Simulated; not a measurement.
# TbAg, a composed functional: a self-consistent calculation at fixed positions

Program: an electronic-structure code (development build), plane waves with its own PAW datasets. The cell is a known structure type with other elements put in, at an estimated volume. It was generated, and needn't be a real material.

## Input

Lengths are in Å, energies in eV and positions fractional. Keys for the starting density, mixing and convergence are left out.

```yaml
crystal:
  lattice:
    - [3.601159, 0.0, 0.0]
    - [0.0, 3.601159, 0.0]
    - [0.0, 0.0, 3.601159]
  atoms:
    - { symbol: Tb, position: [0.5, 0.5, 0.5] }
    - { symbol: Ag, position: [0.0, 0.0, 0.0] }
kpoints:
  mp_grid: { grid: [3, 3, 3], shift: [0, 0, 0] }
magnetization:
  spin_polarized: false
scf:
  occupations: { method: gaussian, width: 0.0113 }
hamiltonian:
  pseudopotentials: { kind: paw }
  xc:
    exchange: pbe
    correlation: pbe
    exx: { coeff: 0.236, omega: 0.221 }
basis:
  ecutwfc: 420
```

## Result

The hybrid ran on the mesh above. Its free energy and density were then corrected to a 5×5×5 mesh, by adding the change that a PBE run showed between the two meshes.

- Free energy: -17532.4290 eV per cell, -8766.2145 eV per atom (its zero depends on the PAW datasets)
- Valence electrons: 38
- Spin: not polarised

Electrons near each atom are the smooth valence density's integral over a sphere (radii in Å: Tb 1.40, Ag 1.40). The spheres may overlap, only waves up to 11 Å⁻¹ are summed, and the values aren't ionic charges.

| Atom | Electrons |
|---|---|
| Tb 1 | 16.69 |
| Ag 2 | 18.21 |

Long-wave Fourier components of the smooth valence density, as its integral over the cell times exp(-iG·r), in electrons:

| h k l | d, Å | Re | Im |
|---|---|---|---|
| 0 0 1 | 3.601 | 1.22 | 0.00 |
| 0 1 0 | 3.601 | 1.22 | 0.00 |
| 1 0 0 | 3.601 | 1.22 | 0.00 |
| 0 1 1 | 2.546 | 21.0 | 0.00 |
| 0 1 -1 | 2.546 | 20.9 | 0.00 |
| 1 0 1 | 2.546 | 21.0 | 0.00 |
| 1 0 -1 | 2.546 | 21.0 | 0.00 |
| 1 1 0 | 2.546 | 21.0 | 0.00 |
| 1 -1 0 | 2.546 | 21.0 | 0.00 |
| 1 1 1 | 2.079 | 0.63 | 0.00 |
| 1 1 -1 | 2.079 | 0.59 | 0.00 |
| 1 -1 1 | 2.079 | 0.62 | 0.00 |
| 1 -1 -1 | 2.079 | 0.63 | 0.00 |
| 0 0 2 | 1.801 | 13.6 | 0.00 |

A later search on this cell and these settings reached a lower state, so the state above isn't the ground state.
